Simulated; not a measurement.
# Ba2Ni2Sb2F2, a composed functional +U: a self-consistent calculation at fixed positions

Program: an electronic-structure code (development build), plane waves with its own PAW datasets. The cell is a known structure type with other elements put in, at an estimated volume. It was generated, and needn't be a real material.

## Input

Lengths are in Å, energies in eV and positions fractional. Keys for the starting density, mixing and convergence are left out.

```yaml
crystal:
  lattice:
    - [4.41572236, 0.0, 0.0]
    - [0.0, 4.41572236, 0.0]
    - [0.0, 0.0, 9.39228195]
  atoms:
    - { symbol: Ba, position: [0.25, 0.25, 0.35865] }
    - { symbol: Ba, position: [0.75, 0.75, 0.64135] }
    - { symbol: Ni, position: [0.25, 0.75, 0.0] }
    - { symbol: Ni, position: [0.75, 0.25, 0.0] }
    - { symbol: Sb, position: [0.25, 0.25, 0.81486] }
    - { symbol: Sb, position: [0.75, 0.75, 0.18514] }
    - { symbol: F, position: [0.25, 0.75, 0.5] }
    - { symbol: F, position: [0.75, 0.25, 0.5] }
kpoints:
  mp_grid: { grid: [4, 4, 2], shift: [0.0, 0.0, 0.5] }
magnetization:
  spin_polarized: false
scf:
  occupations: { method: methfessel_paxton, width: 0.1333 }
  lower_state_search: "off"
hamiltonian:
  pseudopotentials: { kind: paw }
  xc: { exchange: { slater: 0.26, rpbe: 0.74 }, correlation: pbe }
  hubbard:
    projectors: all-electron-ortho-atomic
    sites: [{ species: Ni, l: d, u: 6.34, j: 0.69 }]
basis:
  ecutwfc: 420
```

## Result

- Free energy: -37911.1649 eV per cell, -4738.8956 eV per atom (its zero depends on the PAW datasets)
- Energy extrapolated to zero smearing: -37911.1552 eV per cell
- Valence electrons: 100
- k-points at the start of the run: 6
- Spin: not polarised

Electrons near each atom are the smooth valence density's integral over a sphere (radii in Å: Ba 1.40, Ni 1.38, Sb 1.40, F 0.96). The spheres may overlap, only waves up to 11 Å⁻¹ are summed, and the values aren't ionic charges.

| Atom | Electrons |
|---|---|
| Ba 1 | 7.41 |
| Ba 2 | 7.41 |
| Ni 3 | 17.29 |
| Ni 4 | 17.29 |
| Sb 5 | 13.00 |
| Sb 6 | 13.00 |
| F 7 | 6.72 |
| F 8 | 6.72 |

Eigenvalues of the Hubbard occupation matrices (for one spin):

- Ni 3 3d: 0.88 0.88 0.92 0.93 0.94
- Ni 4 3d: 0.88 0.88 0.92 0.93 0.94

Long-wave Fourier components of the smooth valence density, as its integral over the cell times exp(-iG·r), in electrons:

| h k l | d, Å | Re | Im |
|---|---|---|---|
| 0 0 1 | 9.392 | 21.4 | 0.00 |
| 0 0 2 | 4.696 | 26.0 | 0.00 |
| 0 1 1 | 3.996 | 11.8 | 0.00 |
| 0 1 -1 | 3.996 | -11.8 | 0.00 |
| 1 0 1 | 3.996 | 11.8 | 0.00 |
| 1 0 -1 | 3.996 | -11.8 | 0.00 |
| 0 1 2 | 3.217 | 21.1 | 0.00 |
| 0 1 -2 | 3.217 | -21.1 | 0.00 |
| 1 0 2 | 3.217 | 21.1 | 0.00 |
| 1 0 -2 | 3.217 | -21.1 | 0.00 |
| 0 0 3 | 3.131 | 5.96 | 0.00 |
| 1 1 0 | 3.122 | 13.5 | 0.00 |
| 1 -1 0 | 3.122 | -13.5 | 0.00 |
| 1 1 1 | 2.963 | 13.6 | 0.00 |

This state isn't known to be the ground state.
